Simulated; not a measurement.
# RbEuCl3, PBE: a self-consistent calculation at fixed positions

Program: an electronic-structure code (development build), plane waves with its own PAW datasets. The cell is a known structure type with other elements put in, at an estimated volume. It was generated, and needn't be a real material.

## Input

Lengths are in Å, energies in eV and positions fractional. Keys for the starting density, mixing and convergence are left out.

```yaml
crystal:
  lattice:
    - [5.57421, 0.0, 0.0]
    - [0.0, 5.57421, 0.0]
    - [0.0, 0.0, 5.605134]
  atoms:
    - { symbol: Rb, position: [0.0, 0.0, 0.0] }
    - { symbol: Eu, position: [0.5, 0.5, 0.512] }
    - { symbol: Cl, position: [0.5, 0.5, 0.974] }
    - { symbol: Cl, position: [0.0, 0.5, 0.5] }
    - { symbol: Cl, position: [0.5, 0.0, 0.5] }
kpoints:
  mp_grid: { grid: [3, 3, 3], shift: [0.5, 0.5, 0.5] }
magnetization:
  spin_polarized: false
scf:
  occupations: { method: fermi_dirac }
  lower_state_search: "off"
hamiltonian:
  pseudopotentials: { kind: paw }
  xc: pbe
basis:
  ecutwfc: 420
```

## Result

- Free energy: -15276.1033 eV per cell, -3055.2207 eV per atom (its zero depends on the PAW datasets)
- Energy extrapolated to zero smearing: -15275.6277 eV per cell
- Valence electrons: 47
- k-points at the start of the run: 6
- Spin: not polarised

Electrons near each atom are the smooth valence density's integral over a sphere (radii in Å: Rb 1.40, Eu 1.40, Cl 1.28). The spheres may overlap, only waves up to 11 Å⁻¹ are summed, and the values aren't ionic charges.

| Atom | Electrons |
|---|---|
| Rb 1 | 7.42 |
| Eu 2 | 14.85 |
| Cl 3 | 6.26 |
| Cl 4 | 6.24 |
| Cl 5 | 6.24 |

Long-wave Fourier components of the smooth valence density, as its integral over the cell times exp(-iG·r), in electrons:

| h k l | d, Å | Re | Im |
|---|---|---|---|
| 0 0 1 | 5.605 | -13.0 | 2.03 |
| 0 1 0 | 5.574 | -13.0 | 0.00 |
| 1 0 0 | 5.574 | -13.0 | 0.00 |
| 0 1 1 | 3.952 | 12.6 | -1.70 |
| 0 1 -1 | 3.952 | 12.6 | 1.70 |
| 1 0 1 | 3.952 | 12.6 | -1.70 |
| 1 0 -1 | 3.952 | 12.6 | 1.70 |
| 1 1 0 | 3.942 | 12.5 | 0.00 |
| 1 -1 0 | 3.942 | 12.5 | 0.00 |
| 1 1 1 | 3.224 | 5.87 | 1.43 |
| 1 1 -1 | 3.224 | 5.87 | -1.43 |
| 1 -1 1 | 3.224 | 5.87 | 1.43 |
| 1 -1 -1 | 3.224 | 5.87 | -1.43 |
| 0 0 2 | 2.803 | 22.3 | -0.32 |

This state isn't known to be the ground state.
